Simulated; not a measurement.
# Li2N2O6, PBE: a self-consistent calculation at fixed positions

Program: an electronic-structure code (development build), plane waves with its own PAW datasets. The cell is a slab in vacuum. It was generated, and needn't be a real material.

## Input

Lengths are in Å, energies in eV and positions fractional. Keys for the starting density, mixing and convergence are left out.

```yaml
crystal:
  lattice:
    - [4.764128, 0.0, 0.0]
    - [-2.417004, -4.109484, 0.0]
    - [0.0, 0.0, 14.219242]
  atoms:
    - { symbol: Li, position: [0.286359, 0.735938, 0.309096] }
    - { symbol: Li, position: [0.602912, 0.366371, 0.12531] }
    - { symbol: "N", position: [0.960727, 0.060791, 0.227383] }
    - { symbol: "N", position: [0.264663, 0.675223, 0.045974] }
    - { symbol: O, position: [0.995633, 0.559569, 0.222809] }
    - { symbol: O, position: [0.427419, 0.039, 0.22932] }
    - { symbol: O, position: [0.445736, 0.551595, 0.230624] }
    - { symbol: O, position: [0.285114, 0.225673, 0.045547] }
    - { symbol: O, position: [0.774118, 0.695314, 0.047045] }
    - { symbol: O, position: [0.797839, 0.219623, 0.051994] }
kpoints:
  mp_grid: { grid: [5, 5, 1], shift: [0.5, 0.0, 0.0] }
magnetization:
  spin_polarized: false
scf:
  occupations: { method: fermi_dirac, width: 0.0132 }
  lower_state_search: "off"
hamiltonian:
  pseudopotentials: { kind: paw }
  xc: pbe
basis:
  ecutwfc: 420
```

## Result

- Free energy: -4548.8962 eV per cell, -454.8896 eV per atom (its zero depends on the PAW datasets)
- Energy extrapolated to zero smearing: -4548.8921 eV per cell
- Valence electrons: 52
- k-points at the start of the run: 13
- Spin: not polarised

Electrons near each atom are the smooth valence density's integral over a sphere (radii in Å: Li 1.40, N 1.02, O 0.95). The spheres may overlap, only waves up to 11 Å⁻¹ are summed, and the values aren't ionic charges.

| Atom | Electrons |
|---|---|
| Li 1 | 4.78 |
| Li 2 | 5.22 |
| N 3 | 3.96 |
| N 4 | 3.91 |
| O 5 | 5.24 |
| O 6 | 5.27 |
| O 7 | 5.24 |
| O 8 | 5.16 |
| O 9 | 5.16 |
| O 10 | 5.16 |

Long-wave Fourier components of the smooth valence density, as the integral over the cell of the density times exp(-iG·r), in electrons:

| h k l | d, Å | Re | Im |
|---|---|---|---|
| 0 0 1 | 14.219 | 26.0 | -33.8 |
| 0 0 2 | 7.110 | -5.06 | -19.0 |
| 0 0 3 | 4.740 | 4.49 | 2.35 |
| 1 -1 0 | 4.137 | -1.75 | -1.26 |
| 0 1 0 | 4.109 | -4.38 | -0.56 |
| 1 0 0 | 4.106 | -2.01 | -2.44 |
| 1 -1 1 | 3.972 | 1.23 | 1.17 |
| 1 -1 -1 | 3.972 | 2.61 | -4.57 |
| 0 1 1 | 3.948 | -1.83 | -0.70 |
| 0 1 -1 | 3.948 | -3.73 | -6.05 |
| 1 0 1 | 3.945 | -3.34 | 4.34 |
| 1 0 -1 | 3.945 | 3.15 | 0.27 |
| 1 -1 2 | 3.576 | 1.71 | -1.84 |
| 1 -1 -2 | 3.576 | 6.58 | 0.68 |

This state isn't known to be the ground state.
